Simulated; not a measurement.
# Ta3Sn6, a composed functional: a self-consistent calculation at fixed positions

Program: an electronic-structure code (development build), plane waves with its own PAW datasets. The cell is a known structure type with other elements put in, then strained and with its atoms displaced. It was generated, and needn't be a real material.

## Input

Lengths are in Å, energies in eV and positions fractional. Keys for the starting density, mixing and convergence are left out.

```yaml
crystal:
  lattice:
    - [2.702196, 4.676872, 0.000292]
    - [-2.702679, 4.67715, -0.002417]
    - [0.00418, -0.001893, 8.333497]
  atoms:
    - { symbol: Ta, position: [0.513045, 0.471526, 0.482006] }
    - { symbol: Ta, position: [0.503453, 0.954413, 0.845693] }
    - { symbol: Ta, position: [0.012634, 0.533704, 0.173181] }
    - { symbol: Sn, position: [0.19807, 0.192629, 0.544316] }
    - { symbol: Sn, position: [0.769434, 0.346915, 0.850097] }
    - { symbol: Sn, position: [0.710703, 0.186615, 0.166985] }
    - { symbol: Sn, position: [0.921226, 0.737802, 0.483972] }
    - { symbol: Sn, position: [0.164606, 0.658226, 0.814026] }
    - { symbol: Sn, position: [0.441863, 0.764064, 0.135824] }
kpoints:
  mp_grid: { grid: [2, 2, 1], shift: [0, 0, 0] }
magnetization:
  spin_polarized: false
scf:
  occupations: { method: fermi_dirac, width: 0.0221 }
hamiltonian:
  pseudopotentials: { kind: paw }
  xc: { exchange: pbe, correlation: pbe, exx: { coeff: 0.323 } }
basis:
  ecutwfc: 420
```

## Result

The hybrid ran on the mesh above. Its free energy and density were then corrected to a 4×4×2 mesh, by adding the change that a PBE run showed between the two meshes.

- Free energy: -65955.6622 eV per cell, -7328.4069 eV per atom (its zero depends on the PAW datasets)
- Valence electrons: 123
- k-points at the start of the run: 4
- Spin: not polarised

Electrons near each atom are the smooth valence density's integral over a sphere (radii in Å: Ta 1.40, Sn 1.40). The spheres may overlap, only waves up to 11 Å⁻¹ are summed, and the values aren't ionic charges.

| Atom | Electrons |
|---|---|
| Ta 1 | 10.87 |
| Ta 2 | 10.94 |
| Ta 3 | 10.92 |
| Sn 4 | 12.33 |
| Sn 5 | 12.31 |
| Sn 6 | 12.34 |
| Sn 7 | 12.41 |
| Sn 8 | 12.26 |
| Sn 9 | 12.44 |

Long-wave Fourier components of the smooth valence density, as its integral over the cell times exp(-iG·r), in electrons:

| h k l | d, Å | Re | Im |
|---|---|---|---|
| 0 0 1 | 8.334 | 2.71 | 1.56 |
| 0 1 0 | 4.680 | -13.3 | 4.77 |
| 1 0 0 | 4.680 | -2.35 | 3.21 |
| 1 1 0 | 4.677 | 1.46 | 1.95 |
| 0 0 2 | 4.167 | 2.34 | -2.20 |
| 0 1 -1 | 4.082 | 2.10 | 0.72 |
| 1 0 1 | 4.081 | -0.88 | 9.75 |
| 1 1 -1 | 4.079 | 5.92 | -6.11 |
| 1 0 -1 | 4.079 | -17.2 | 7.39 |
| 0 1 1 | 4.079 | 5.07 | 5.89 |
| 1 1 1 | 4.078 | 9.78 | -8.13 |
| 0 1 -2 | 3.114 | 2.92 | 2.03 |
| 1 0 2 | 3.113 | -3.95 | -3.10 |
| 1 1 -2 | 3.112 | -0.76 | -6.18 |

This state isn't known to be the ground state.
